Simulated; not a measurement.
# SmCl2, r2SCAN: a self-consistent calculation at fixed positions

Program: an electronic-structure code (development build), plane waves with its own PAW datasets. The system is an isolated atom, molecule or cluster in a periodic box.

## Input

Lengths are in Å, energies in eV and positions fractional. Keys for the starting density, mixing and convergence are left out.

```yaml
crystal:
  lattice:
    - [13.572297, 0.0, 0.0]
    - [0.0, 16.007405, 0.0]
    - [0.0, 0.0, 11.140954]
  atoms:
    - { symbol: Sm, position: [0.499845693, 0.503602367, 0.496611218], spin: 5 }
    - { symbol: Cl, position: [0.606442153, 0.333688325, 0.520554151] }
    - { symbol: Cl, position: [0.393557847, 0.666311675, 0.479445849] }
kpoints:
  mp_grid: { grid: [1, 1, 1], shift: [0.0, 0.0, 0.0] }
magnetization:
  spin_polarized: true
scf:
  occupations: { method: methfessel_paxton, width: 0.0791 }
hamiltonian:
  pseudopotentials: { kind: paw }
  xc: r2scan
basis:
  ecutwfc: 500
```

## Result

- Free energy: -10428.9664 eV per cell, -3476.3221 eV per atom (its zero depends on the PAW datasets)
- Energy extrapolated to zero smearing: -10428.9664 eV per cell
- Valence electrons: 30
- k-points at the start of the run: 1
- Spin: collinear
- Total spin moment of the cell: about 6.0 μB

Electrons near each atom are the smooth valence density's integral over a sphere (radii in Å: Sm 1.40, Cl 1.28). The spheres may overlap, only waves up to 11 Å⁻¹ are summed, and the values aren't ionic charges. The spin moments are the program's own, from other spheres that don't overlap.

| Atom | Electrons | Spin moment, μB |
|---|---|---|
| Sm 1 | 13.65 | 5.94 |
| Cl 2 | 6.14 | -0.04 |
| Cl 3 | 6.15 | -0.04 |

Long-wave Fourier components of the smooth valence density, as its integral over the cell times exp(-iG·r), in electrons:

| h k l | d, Å | Re | Im |
|---|---|---|---|
| 0 1 0 | 16.007 | -21.9 | 0.31 |
| 1 0 0 | 13.572 | -25.9 | 0.00 |
| 0 0 1 | 11.141 | -28.4 | -0.30 |
| 1 1 0 | 10.352 | 27.3 | -0.30 |
| 1 -1 0 | 10.352 | 12.1 | 0.31 |
| 0 1 1 | 9.144 | 22.5 | -0.01 |
| 0 1 -1 | 9.144 | 19.3 | -0.59 |
| 1 0 1 | 8.611 | 23.5 | 0.29 |
| 1 0 -1 | 8.611 | 25.7 | -0.29 |
| 0 2 0 | 8.004 | 6.87 | -0.60 |
| 1 1 1 | 7.584 | -26.6 | 0.00 |
| 1 1 -1 | 7.584 | -25.3 | 0.57 |
| 1 -1 1 | 7.584 | -9.95 | -0.59 |
| 1 -1 -1 | 7.584 | -13.4 | -0.02 |

This state isn't known to be the ground state.
